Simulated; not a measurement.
# H2Nd, r2SCAN: a self-consistent calculation at fixed positions

Program: an electronic-structure code (development build), plane waves with its own PAW datasets. The cell is a known structure type with other elements put in, at an estimated volume. It was generated, and needn't be a real material.

## Input

Lengths are in Å, energies in eV and positions fractional. Keys for the starting density, mixing and convergence are left out.

```yaml
crystal:
  lattice:
    - [0.0, 2.771573, 2.771573]
    - [2.771573, 0.0, 2.771573]
    - [2.771573, 2.771573, 0.0]
  atoms:
    - { symbol: H, position: [0.25, 0.25, 0.25] }
    - { symbol: H, position: [0.75, 0.75, 0.75] }
    - { symbol: Nd, position: [0.0, 0.0, 0.0] }
kpoints:
  mp_grid: { grid: [6, 6, 6], shift: [0.0, 0.0, 0.0] }
magnetization:
  spin_polarized: false
scf:
  occupations: { method: fermi_dirac }
  lower_state_search: standard
hamiltonian:
  pseudopotentials: { kind: paw }
  xc: r2scan
basis:
  ecutwfc: 500
```

## Result

- Free energy: -7376.3488 eV per cell, -2458.7829 eV per atom (its zero depends on the PAW datasets)
- Energy extrapolated to zero smearing: -7376.1448 eV per cell
- Valence electrons: 16
- k-points at the start of the run: 112 (the crystal's symmetry wasn't imposed)
- Spin: not polarised

Electrons near each atom are the smooth valence density's integral over a sphere (radii in Å: H 0.66, Nd 1.40). The spheres may overlap, only waves up to 11 Å⁻¹ are summed, and the values aren't ionic charges.

| Atom | Electrons |
|---|---|
| H 1 | 0.68 |
| H 2 | 0.68 |
| Nd 3 | 11.45 |

Long-wave Fourier components of the smooth valence density, as its integral over the cell times exp(-iG·r), in electrons:

| h k l | d, Å | Re | Im |
|---|---|---|---|
| 0 0 1 | 3.200 | 7.03 | 0.00 |
| 0 1 0 | 3.200 | 7.03 | 0.00 |
| 1 0 0 | 3.200 | 7.03 | 0.00 |
| 1 1 1 | 3.200 | 7.03 | 0.00 |
| 0 1 1 | 2.772 | 4.45 | 0.00 |
| 1 0 1 | 2.772 | 4.45 | 0.00 |
| 1 1 0 | 2.772 | 4.45 | 0.00 |
| 0 1 -1 | 1.960 | 4.01 | 0.00 |
| 1 0 -1 | 1.960 | 4.01 | 0.00 |
| 1 1 2 | 1.960 | 4.01 | 0.00 |
| 1 2 1 | 1.960 | 4.01 | 0.00 |
| 1 -1 0 | 1.960 | 4.01 | 0.00 |
| 2 1 1 | 1.960 | 4.01 | 0.00 |
| 0 1 2 | 1.671 | 1.78 | 0.00 |

This state isn't known to be the ground state.
